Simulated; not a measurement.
# Pd8La4Al11Be, a composed functional: a self-consistent calculation at fixed positions

Program: an electronic-structure code (development build), plane waves with its own PAW datasets. The cell is a crystal's, with a point defect. It was generated, and needn't be a real material.

## Input

Lengths are in Å, energies in eV and positions fractional. Keys for the starting density, mixing and convergence are left out.

```yaml
crystal:
  lattice:
    - [7.733128, 4.540675, 3.922221]
    - [-2.840937, 4.730542, 4.22249]
    - [2.610526, -4.712813, 4.052346]
  atoms:
    - { symbol: Pd, position: [0.175105, 0.676699, 0.166074] }
    - { symbol: Pd, position: [0.179899, 0.12783, 0.596062] }
    - { symbol: Pd, position: [0.63967, 0.157642, 0.188426] }
    - { symbol: Pd, position: [0.663059, 0.651411, 0.631076] }
    - { symbol: Pd, position: [0.344135, 0.335214, 0.308229] }
    - { symbol: Pd, position: [0.344756, 0.802558, 0.787605] }
    - { symbol: Pd, position: [0.868705, 0.816201, 0.319646] }
    - { symbol: Pd, position: [0.809056, 0.374526, 0.925658] }
    - { symbol: La, position: [0.979972, 0.032229, 0.038694] }
    - { symbol: La, position: [0.978551, 0.517587, 0.533868] }
    - { symbol: La, position: [0.495997, 0.481713, 0.020291] }
    - { symbol: La, position: [0.463899, 0.998419, 0.523368] }
    - { symbol: Al, position: [0.233553, 0.03299, 0.24859] }
    - { symbol: Al, position: [0.212413, 0.507832, 0.759493] }
    - { symbol: Al, position: [0.758354, 0.492473, 0.274019] }
    - { symbol: Al, position: [0.766065, 0.988185, 0.722863] }
    - { symbol: Al, position: [0.264955, 0.243501, 0.999263] }
    - { symbol: Al, position: [0.237585, 0.730574, 0.50612] }
    - { symbol: Al, position: [0.729112, 0.80893, 0.032208] }
    - { symbol: Be, position: [0.74548, 0.25054, 0.460441] }
    - { symbol: Al, position: [0.026082, 0.458822, 0.014684] }
    - { symbol: Al, position: [0.988436, 0.990841, 0.479584] }
    - { symbol: Al, position: [0.502913, 0.989327, 0.9953] }
    - { symbol: Al, position: [0.511198, 0.503218, 0.508349] }
kpoints:
  mp_grid: { grid: [2, 3, 3], shift: [0.0, 0.0, 0.0] }
magnetization:
  spin_polarized: false
scf:
  occupations: { method: fermi_dirac, width: 0.066 }
  lower_state_search: "off"
hamiltonian:
  pseudopotentials: { kind: paw }
  xc: { exchange: { b88: 0.69, rpw86: 0.31 }, correlation: lyp }
basis:
  ecutwfc: 420
```

## Result

- Free energy: -87160.0336 eV per cell, -3631.6681 eV per atom (its zero depends on the PAW datasets)
- Energy extrapolated to zero smearing: -87159.9579 eV per cell
- Valence electrons: 223
- k-points at the start of the run: 10
- Spin: not polarised

Electrons near each atom are the smooth valence density's integral over a sphere (radii in Å: Pd 1.40, La 1.40, Al 1.40, Be 1.31). The spheres may overlap, only waves up to 11 Å⁻¹ are summed, and the values aren't ionic charges.

| Atom | Electrons |
|---|---|
| Pd 1 | 17.65 |
| Pd 2 | 17.76 |
| Pd 3 | 17.78 |
| Pd 4 | 17.76 |
| Pd 5 | 17.73 |
| Pd 6 | 17.67 |
| Pd 7 | 17.75 |
| Pd 8 | 17.61 |
| La 9 | 8.38 |
| La 10 | 8.36 |
| La 11 | 8.39 |
| La 12 | 8.43 |
| Al 13 | 2.75 |
| Al 14 | 2.42 |
| Al 15 | 3.01 |
| Al 16 | 2.32 |
| Al 17 | 2.59 |
| Al 18 | 2.60 |
| Al 19 | 2.56 |
| Be 20 | 1.95 |
| Al 21 | 2.56 |
| Al 22 | 2.86 |
| Al 23 | 2.61 |
| Al 24 | 2.87 |

Long-wave Fourier components of the smooth valence density, as the integral over the cell of the density times exp(-iG·r), in electrons:

| h k l | d, Å | Re | Im |
|---|---|---|---|
| 1 0 0 | 9.055 | -5.18 | -3.41 |
| 0 1 0 | 6.351 | -3.82 | 5.43 |
| 1 1 0 | 6.199 | 4.19 | -0.63 |
| 0 0 1 | 6.182 | -4.43 | -15.8 |
| 1 0 1 | 6.037 | 3.36 | 3.54 |
| 0 1 -1 | 5.450 | 2.57 | -7.16 |
| 1 1 -1 | 4.672 | -36.5 | 10.1 |
| 1 -1 1 | 4.667 | -44.8 | 1.30 |
| 1 -1 0 | 4.566 | 0.54 | -15.6 |
| 2 0 0 | 4.528 | -30.1 | 6.45 |
| 1 0 -1 | 4.505 | -1.70 | 16.4 |
| 2 1 0 | 4.401 | 1.31 | -2.15 |
| 2 0 1 | 4.340 | -0.41 | 0.72 |
| 1 1 1 | 4.133 | 115 | 7.23 |

This state isn't known to be the ground state.
